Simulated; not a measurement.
# Cl4Tb8, r2SCAN +U: a self-consistent calculation at fixed positions

Program: an electronic-structure code (development build), plane waves with its own PAW datasets. The cell is a known structure type with other elements put in, at an estimated volume. It was generated, and needn't be a real material.

## Input

Lengths are in Å, energies in eV and positions fractional. Keys for the starting density, mixing and convergence are left out.

```yaml
crystal:
  lattice:
    - [10.83598471, 0.0, 0.0]
    - [-2.70899668, 4.69212372, 0.0]
    - [0.0, 0.0, 6.78259889]
  atoms:
    - { symbol: Cl, position: [0.16665, 0.6667, 0.25], spin: 0.0 }
    - { symbol: Cl, position: [0.66665, 0.6667, 0.25], spin: 0.0 }
    - { symbol: Cl, position: [0.3333, 0.3333, 0.75], spin: 0.0 }
    - { symbol: Cl, position: [0.8333, 0.3333, 0.75], spin: 0.0 }
    - { symbol: Tb, position: [0.16665, 0.6667, 0.75], spin: 6.0 }
    - { symbol: Tb, position: [0.66665, 0.6667, 0.75], spin: 6.0 }
    - { symbol: Tb, position: [0.3333, 0.3333, 0.25], spin: 6.0 }
    - { symbol: Tb, position: [0.8333, 0.3333, 0.25], spin: 6.0 }
    - { symbol: Tb, position: [0.0, 0.0, 0.0], spin: 6.0 }
    - { symbol: Tb, position: [0.5, 0.0, 0.0], spin: 6.0 }
    - { symbol: Tb, position: [0.0, 0.0, 0.5], spin: 6.0 }
    - { symbol: Tb, position: [0.5, 0.0, 0.5], spin: 6.0 }
kpoints:
  mp_grid: { grid: [2, 4, 3], shift: [0.5, 0.0, 0.0] }
magnetization:
  spin_polarized: true
scf:
  occupations: { method: fermi_dirac }
hamiltonian:
  pseudopotentials: { kind: paw }
  xc: r2scan
  hubbard: { projectors: atomic, sites: [{ species: Tb, l: f, u_eff: 3.05 }] }
total_charge: 1
basis:
  ecutwfc: 500
```

## Result

- Free energy: -84004.3012 eV per cell, -7000.3584 eV per atom (its zero depends on the PAW datasets)
- Energy extrapolated to zero smearing: -84004.1163 eV per cell
- Valence electrons: 179
- k-points at the start of the run: 12 (the crystal's symmetry wasn't imposed)
- Spin: collinear
- Total spin moment of the cell: about 64.5 μB

Electrons near each atom are the smooth valence density's integral over a sphere (radii in Å: Cl 1.28, Tb 1.40). The spheres may overlap, only waves up to 11 Å⁻¹ are summed, and the values aren't ionic charges. The spin moments are the program's own, from other spheres that don't overlap.

| Atom | Electrons | Spin moment, μB |
|---|---|---|
| Cl 1 | 6.15 | 0.17 |
| Cl 2 | 6.15 | 0.17 |
| Cl 3 | 6.15 | 0.17 |
| Cl 4 | 6.15 | 0.17 |
| Tb 5 | 16.66 | 6.86 |
| Tb 6 | 16.66 | 6.86 |
| Tb 7 | 16.66 | 6.86 |
| Tb 8 | 16.66 | 6.86 |
| Tb 9 | 16.74 | 7.18 |
| Tb 10 | 16.74 | 7.18 |
| Tb 11 | 16.74 | 7.18 |
| Tb 12 | 16.74 | 7.18 |

Long-wave Fourier components of the smooth valence density, as its integral over the cell times exp(-iG·r), in electrons:

| h k l | d, Å | Re | Im |
|---|---|---|---|
| 0 1 0 | 4.692 | 19.6 | 0.00 |
| 2 -1 0 | 4.692 | 19.6 | -0.01 |
| 2 0 0 | 4.692 | 19.6 | -0.01 |
| 0 1 1 | 3.859 | -31.0 | 0.00 |
| 0 1 -1 | 3.859 | 31.0 | 0.00 |
| 2 -1 1 | 3.859 | -31.0 | -0.01 |
| 2 -1 -1 | 3.859 | 31.0 | 0.01 |
| 2 0 1 | 3.859 | 31.0 | 0.01 |
| 2 0 -1 | 3.859 | -31.0 | -0.01 |
| 0 0 2 | 3.391 | -16.8 | 0.00 |
| 0 1 2 | 2.748 | 70.0 | 0.00 |
| 0 1 -2 | 2.748 | 70.0 | 0.00 |
| 2 -1 2 | 2.748 | 70.0 | 0.01 |
| 2 -1 -2 | 2.748 | 70.0 | 0.01 |

This state isn't known to be the ground state. An open f shell has many self-consistent states, and a run often ends in a higher one.
